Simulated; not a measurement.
# Cl2Li2, PBE: a self-consistent calculation at fixed positions

Program: an electronic-structure code (development build), plane waves with its own PAW datasets. The cell is a known structure type with other elements put in, at an estimated volume. It was generated, and needn't be a real material.

## Input

Lengths are in Å, energies in eV and positions fractional. Keys for the starting density, mixing and convergence are left out.

```yaml
crystal:
  lattice:
    - [-2.298575, 3.040766, 3.420421]
    - [4.597151, 0.0, 0.0]
    - [2.298575, 3.040766, -3.420421]
  atoms:
    - { symbol: Cl, position: [0.1269, 0.0, 0.1269] }
    - { symbol: Cl, position: [0.8731, 0.0, 0.8731] }
    - { symbol: Li, position: [0.736, 0.236, 0.264] }
    - { symbol: Li, position: [0.264, 0.764, 0.736] }
kpoints:
  mp_grid: { grid: [4, 5, 4], shift: [0.0, 0.5, 0.0] }
magnetization:
  spin_polarized: false
scf:
  occupations: { method: fermi_dirac }
  lower_state_search: "off"
hamiltonian:
  pseudopotentials: { kind: paw }
  xc: pbe
basis:
  ecutwfc: 420
```

## Result

- Free energy: -2561.4658 eV per cell, -640.3664 eV per atom (its zero depends on the PAW datasets)
- Energy extrapolated to zero smearing: -2561.4288 eV per cell
- Valence electrons: 20
- k-points at the start of the run: 27
- Spin: not polarised

Electrons near each atom are the smooth valence density's integral over a sphere (radii in Å: Cl 1.28, Li 1.40). The spheres may overlap, only waves up to 11 Å⁻¹ are summed, and the values aren't ionic charges.

| Atom | Electrons |
|---|---|
| Cl 1 | 7.32 |
| Cl 2 | 7.32 |
| Li 3 | 2.38 |
| Li 4 | 2.38 |

Long-wave Fourier components of the smooth valence density, as its integral over the cell times exp(-iG·r), in electrons:

| h k l | d, Å | Re | Im |
|---|---|---|---|
| 0 0 1 | 4.545 | 6.57 | 0.00 |
| 1 0 0 | 4.545 | 6.57 | 0.00 |
| 1 -1 -1 | 3.816 | 9.23 | 0.00 |
| 0 1 0 | 3.816 | 9.23 | 0.00 |
| 0 1 1 | 3.667 | 2.07 | 0.00 |
| 1 -1 0 | 3.667 | 2.07 | 0.00 |
| 1 0 -1 | 3.420 | 4.49 | 0.00 |
| 1 0 1 | 3.041 | 3.30 | 0.00 |
| 1 -1 -2 | 2.501 | 6.81 | 0.00 |
| 2 -1 -1 | 2.501 | 6.81 | 0.00 |
| 0 1 -1 | 2.501 | 6.81 | 0.00 |
| 1 1 0 | 2.501 | 6.81 | 0.00 |
| 0 1 2 | 2.378 | 0.19 | 0.00 |
| 1 1 1 | 2.378 | 0.19 | 0.00 |

This state isn't known to be the ground state.
